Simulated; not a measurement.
# Pd6Pb3TlAs2, a composed functional: a self-consistent calculation at fixed positions

Program: an electronic-structure code (development build), plane waves with its own PAW datasets. The cell is a crystal's, with a point defect. It was generated, and needn't be a real material.

## Input

Lengths are in Å, energies in eV and positions fractional. Keys for the starting density, mixing and convergence are left out.

```yaml
crystal:
  lattice:
    - [5.833087, 3.42116, 0.012135]
    - [5.810228, -3.381656, 0.028315]
    - [-0.019814, 0.013696, -5.694712]
  atoms:
    - { symbol: Pd, position: [0.952852, 0.0485, 0.976477] }
    - { symbol: Pd, position: [0.049782, 0.940155, 0.475712] }
    - { symbol: Pb, position: [0.653109, 0.984032, 0.707432] }
    - { symbol: Pb, position: [0.336939, 0.010346, 0.189863] }
    - { symbol: Pb, position: [0.017522, 0.34192, 0.692829] }
    - { symbol: Tl, position: [0.985044, 0.657232, 0.189065] }
    - { symbol: As, position: [0.289695, 0.706997, 0.789492] }
    - { symbol: As, position: [0.709981, 0.307641, 0.2818] }
    - { symbol: Pd, position: [0.410567, 0.335293, 0.992828] }
    - { symbol: Pd, position: [0.5737, 0.667076, 0.519103] }
    - { symbol: Pd, position: [0.667658, 0.562948, 0.990344] }
    - { symbol: Pd, position: [0.356598, 0.408036, 0.485649] }
kpoints:
  mp_grid: { grid: [3, 3, 3], shift: [0.5, 0.0, 0.5] }
magnetization:
  spin_polarized: false
scf:
  occupations: { method: fermi_dirac }
  lower_state_search: "off"
hamiltonian:
  pseudopotentials: { kind: paw }
  xc: { exchange: { rpw86: 0.79, slater: 0.21 }, correlation: lyp }
basis:
  ecutwfc: 420
```

## Result

- Free energy: -98550.5006 eV per cell, -8212.5417 eV per atom (its zero depends on the PAW datasets)
- Energy extrapolated to zero smearing: -98550.4187 eV per cell
- Valence electrons: 193
- k-points at the start of the run: 14
- Spin: not polarised

Electrons near each atom are the smooth valence density's integral over a sphere (radii in Å: Pd 1.40, Pb 1.40, Tl 1.40, As 1.40). The spheres may overlap, only waves up to 11 Å⁻¹ are summed, and the values aren't ionic charges.

| Atom | Electrons |
|---|---|
| Pd 1 | 17.54 |
| Pd 2 | 17.48 |
| Pb 3 | 12.18 |
| Pb 4 | 12.15 |
| Pb 5 | 12.15 |
| Tl 6 | 11.43 |
| As 7 | 14.49 |
| As 8 | 14.50 |
| Pd 9 | 17.51 |
| Pd 10 | 17.55 |
| Pd 11 | 17.58 |
| Pd 12 | 17.49 |

Long-wave Fourier components of the smooth valence density, as its integral over the cell times exp(-iG·r), in electrons:

| h k l | d, Å | Re | Im |
|---|---|---|---|
| 1 0 0 | 5.891 | -12.1 | -0.93 |
| 0 1 0 | 5.856 | -11.5 | -1.29 |
| 1 1 0 | 5.822 | 33.9 | -1.47 |
| 0 0 1 | 5.695 | 1.90 | 3.14 |
| 0 1 -1 | 4.098 | 9.30 | -10.4 |
| 1 0 1 | 4.096 | 7.22 | 6.65 |
| 1 0 -1 | 4.093 | -3.44 | 9.96 |
| 1 1 -1 | 4.085 | -1.34 | 1.28 |
| 0 1 1 | 4.067 | -9.38 | -10.2 |
| 1 1 1 | 4.057 | 0.38 | -1.67 |
| 1 -1 0 | 3.401 | 30.9 | -3.76 |
| 2 1 0 | 3.381 | 35.2 | -0.18 |
| 1 2 0 | 3.361 | 30.5 | 3.80 |
| 2 0 0 | 2.946 | 12.7 | 1.44 |

This state isn't known to be the ground state.
